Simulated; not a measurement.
# ScHg2O8K3, a composed functional: a self-consistent calculation at fixed positions

Program: an electronic-structure code (development build), plane waves with its own PAW datasets. The cell is a known structure type with other elements put in, at an estimated volume, with no exact symmetry. It was generated, and needn't be a real material.

## Input

Lengths are in Å, energies in eV and positions fractional. Keys for the starting density, mixing and convergence are left out.

```yaml
crystal:
  lattice:
    - [6.1816054, 0.10841573, 0.21872286]
    - [-2.99691186, 5.07409362, -0.04442104]
    - [0.28364359, 0.0972439, 8.06705323]
  atoms:
    - { symbol: Sc, position: [0.006572, 0.001754, 0.506327] }
    - { symbol: Hg, position: [0.670424, 0.336442, 0.754673] }
    - { symbol: Hg, position: [0.332737, 0.671366, 0.25845] }
    - { symbol: O, position: [0.658177, 0.325566, 0.974269] }
    - { symbol: O, position: [0.336059, 0.662795, 0.034889] }
    - { symbol: O, position: [0.354307, 0.175615, 0.664369] }
    - { symbol: O, position: [0.83184, 0.178355, 0.658897] }
    - { symbol: O, position: [0.8271, 0.652601, 0.655471] }
    - { symbol: O, position: [0.171251, 0.333335, 0.336771] }
    - { symbol: O, position: [0.167389, 0.813684, 0.324599] }
    - { symbol: O, position: [0.655806, 0.827552, 0.332214] }
    - { symbol: K, position: [0.664703, 0.328649, 0.307781] }
    - { symbol: K, position: [0.327842, 0.668923, 0.688331] }
    - { symbol: K, position: [0.012632, 0.010336, 0.005469] }
kpoints:
  mp_grid: { grid: [4, 4, 3], shift: [0.5, 0.0, 0.5] }
magnetization:
  spin_polarized: false
scf:
  occupations: { method: methfessel_paxton, width: 0.1126 }
  lower_state_search: "off"
hamiltonian:
  pseudopotentials: { kind: paw }
  xc: { exchange: pbe, correlation: lda }
basis:
  ecutwfc: 420
```

## Result

- Free energy: -39234.2535 eV per cell, -2802.4467 eV per atom (its zero depends on the PAW datasets)
- Energy extrapolated to zero smearing: -39234.2536 eV per cell
- Valence electrons: 126
- k-points at the start of the run: 24
- Spin: not polarised

Electrons near each atom are the smooth valence density's integral over a sphere (radii in Å: Sc 1.40, Hg 1.40, O 0.95, K 1.40). The spheres may overlap, only waves up to 11 Å⁻¹ are summed, and the values aren't ionic charges.

| Atom | Electrons |
|---|---|
| Sc 1 | 9.52 |
| Hg 2 | 20.19 |
| Hg 3 | 20.41 |
| O 4 | 5.68 |
| O 5 | 5.64 |
| O 6 | 5.65 |
| O 7 | 5.75 |
| O 8 | 5.76 |
| O 9 | 5.72 |
| O 10 | 5.91 |
| O 11 | 5.64 |
| K 12 | 7.83 |
| K 13 | 7.83 |
| K 14 | 7.78 |

Long-wave Fourier components of the smooth valence density, as its integral over the cell times exp(-iG·r), in electrons:

| h k l | d, Å | Re | Im |
|---|---|---|---|
| 0 0 1 | 8.050 | -14.7 | -0.76 |
| 1 0 0 | 5.367 | -9.20 | -0.76 |
| 1 -1 0 | 5.205 | -10.2 | -0.78 |
| 0 1 0 | 5.125 | -9.17 | -0.69 |
| 1 0 1 | 4.623 | -33.8 | 0.69 |
| 1 -1 1 | 4.469 | 20.7 | -0.84 |
| 0 1 1 | 4.369 | 21.2 | -2.00 |
| 1 0 -1 | 4.323 | 19.7 | 0.10 |
| 1 -1 -1 | 4.280 | -32.2 | -1.18 |
| 0 1 -1 | 4.279 | -32.4 | -0.63 |
| 0 0 2 | 4.025 | -29.9 | -0.31 |
| 1 0 2 | 3.339 | 21.7 | -1.89 |
| 1 -1 2 | 3.260 | 24.7 | -0.85 |
| 0 1 2 | 3.201 | 23.4 | -2.72 |

This state isn't known to be the ground state.
